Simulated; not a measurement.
# Cu2Cs2Cd2Se6, r2SCAN: a self-consistent calculation at fixed positions

Program: an electronic-structure code (development build), plane waves with its own PAW datasets. The cell is a known structure type with other elements put in, then strained and with its atoms displaced. It was generated, and needn't be a real material.

## Input

Lengths are in Å, energies in eV and positions fractional. Keys for the starting density, mixing and convergence are left out.

```yaml
crystal:
  lattice:
    - [4.394992, 0.00235, 0.018437]
    - [2.193148, -8.003938, 0.262099]
    - [-0.04807, 0.356341, -10.68096]
  atoms:
    - { symbol: Cu, position: [0.957957, 0.972562, 0.003106] }
    - { symbol: Cu, position: [0.036089, 0.994952, 0.493681] }
    - { symbol: Cs, position: [0.725018, 0.484603, 0.76706] }
    - { symbol: Cs, position: [0.286668, 0.464062, 0.275455] }
    - { symbol: Cd, position: [0.47098, 0.077526, 0.771478] }
    - { symbol: Cd, position: [0.485046, 0.944704, 0.239884] }
    - { symbol: Se, position: [0.304445, 0.281228, 0.944141] }
    - { symbol: Se, position: [0.53812, 0.766272, 0.43018] }
    - { symbol: Se, position: [0.608041, 0.748641, 0.046542] }
    - { symbol: Se, position: [0.366661, 0.221971, 0.553106] }
    - { symbol: Se, position: [0.067785, 0.881748, 0.749424] }
    - { symbol: Se, position: [0.944428, 0.092452, 0.230177] }
kpoints:
  mp_grid: { grid: [4, 3, 2], shift: [0.5, 0.5, 0.0] }
magnetization:
  spin_polarized: false
scf:
  occupations: { method: fermi_dirac }
  lower_state_search: "off"
hamiltonian:
  pseudopotentials: { kind: paw }
  xc: r2scan
basis:
  ecutwfc: 500
```

## Result

- Free energy: -74043.1144 eV per cell, -6170.2595 eV per atom (its zero depends on the PAW datasets)
- Energy extrapolated to zero smearing: -74042.8721 eV per cell
- Valence electrons: 192
- k-points at the start of the run: 12
- Spin: not polarised

Electrons near each atom are the smooth valence density's integral over a sphere (radii in Å: Cu 1.40, Cs 1.40, Cd 1.40, Se 1.40). The spheres may overlap, only waves up to 11 Å⁻¹ are summed, and the values aren't ionic charges.

| Atom | Electrons |
|---|---|
| Cu 1 | 17.99 |
| Cu 2 | 17.99 |
| Cs 3 | 6.70 |
| Cs 4 | 6.68 |
| Cd 5 | 18.83 |
| Cd 6 | 18.96 |
| Se 7 | 14.97 |
| Se 8 | 14.94 |
| Se 9 | 14.88 |
| Se 10 | 14.88 |
| Se 11 | 14.91 |
| Se 12 | 15.13 |

Long-wave Fourier components of the smooth valence density, as its integral over the cell times exp(-iG·r), in electrons:

| h k l | d, Å | Re | Im |
|---|---|---|---|
| 0 0 1 | 10.664 | 6.02 | -1.66 |
| 0 1 0 | 7.992 | 80.1 | 1.26 |
| 0 1 -1 | 6.604 | -17.8 | 6.30 |
| 0 1 1 | 6.205 | 14.0 | -2.67 |
| 0 0 2 | 5.332 | 3.73 | 6.18 |
| 0 1 -2 | 4.575 | -5.46 | 9.25 |
| 0 1 2 | 4.308 | -7.39 | -0.73 |
| 1 0 0 | 4.239 | -13.8 | -15.4 |
| 1 1 0 | 4.236 | -7.40 | -5.98 |
| 0 2 0 | 3.996 | 17.8 | 10.3 |
| 1 1 -1 | 3.972 | 15.3 | 13.5 |
| 1 0 1 | 3.951 | 16.7 | 14.9 |
| 1 0 -1 | 3.928 | -8.58 | 8.41 |
| 1 1 1 | 3.903 | -27.7 | 5.67 |

This state isn't known to be the ground state.
